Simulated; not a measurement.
# MoO6CoSr2, PBE: a self-consistent calculation at fixed positions

Program: an electronic-structure code (development build), plane waves with its own PAW datasets. The cell is strained, with displaced atoms. It was generated, and needn't be a real material.

## Input

Lengths are in Å, energies in eV and positions fractional. Keys for the starting density, mixing and convergence are left out.

```yaml
crystal:
  lattice:
    - [-0.010665, 3.994177, 3.984727]
    - [4.011118, -0.02176, 3.995822]
    - [4.006299, 4.000454, -0.016941]
  atoms:
    - { symbol: Mo, position: [0.044684, 0.016518, 0.976955] }
    - { symbol: O, position: [0.755795, 0.217199, 0.296847] }
    - { symbol: O, position: [0.227344, 0.764803, 0.27613] }
    - { symbol: O, position: [0.266352, 0.737366, 0.733597] }
    - { symbol: O, position: [0.765445, 0.236134, 0.7225] }
    - { symbol: O, position: [0.187126, 0.291416, 0.795981] }
    - { symbol: O, position: [0.728613, 0.769309, 0.267475] }
    - { symbol: Co, position: [0.496115, 0.530736, 0.489092] }
    - { symbol: Sr, position: [0.249878, 0.227722, 0.231694] }
    - { symbol: Sr, position: [0.748023, 0.758679, 0.764392] }
kpoints:
  mp_grid: { grid: [4, 4, 4], shift: [0.0, 0.5, 0.5] }
magnetization:
  spin_polarized: false
scf:
  occupations: { method: fermi_dirac }
  lower_state_search: "off"
hamiltonian:
  pseudopotentials: { kind: paw }
  xc: pbe
basis:
  ecutwfc: 420
```

## Result

- Free energy: -20579.7810 eV per cell, -2057.9781 eV per atom (its zero depends on the PAW datasets)
- Energy extrapolated to zero smearing: -20579.6859 eV per cell
- Valence electrons: 87
- k-points at the start of the run: 32
- Spin: not polarised

Electrons near each atom are the smooth valence density's integral over a sphere (radii in Å: Mo 1.40, O 0.95, Co 1.39, Sr 1.40). The spheres may overlap, only waves up to 11 Å⁻¹ are summed, and the values aren't ionic charges.

| Atom | Electrons |
|---|---|
| Mo 1 | 13.34 |
| O 2 | 5.61 |
| O 3 | 5.69 |
| O 4 | 5.67 |
| O 5 | 5.60 |
| O 6 | 5.83 |
| O 7 | 5.63 |
| Co 8 | 17.39 |
| Sr 9 | 8.06 |
| Sr 10 | 8.02 |

Long-wave Fourier components of the smooth valence density, as the integral over the cell of the density times exp(-iG·r), in electrons:

| h k l | d, Å | Re | Im |
|---|---|---|---|
| 0 1 0 | 4.641 | -1.71 | 2.05 |
| 0 0 1 | 4.634 | -5.92 | 0.38 |
| 1 0 0 | 4.624 | -2.46 | -2.57 |
| 1 1 1 | 4.608 | -10.0 | -0.98 |
| 0 1 1 | 4.014 | 20.5 | -6.37 |
| 1 0 1 | 4.008 | 21.1 | -1.53 |
| 1 1 0 | 3.999 | 20.7 | -6.35 |
| 1 -1 0 | 2.842 | 18.1 | 6.41 |
| 0 1 -1 | 2.841 | 18.1 | -2.70 |
| 1 0 -1 | 2.835 | 19.4 | -7.44 |
| 1 2 1 | 2.831 | 18.1 | -3.24 |
| 1 1 2 | 2.831 | 19.0 | -2.42 |
| 2 1 1 | 2.821 | 18.0 | -6.26 |
| 1 -1 1 | 2.424 | -4.20 | -4.04 |

This state isn't known to be the ground state. Spin polarisation was switched off, and a magnetic state may lie much lower.
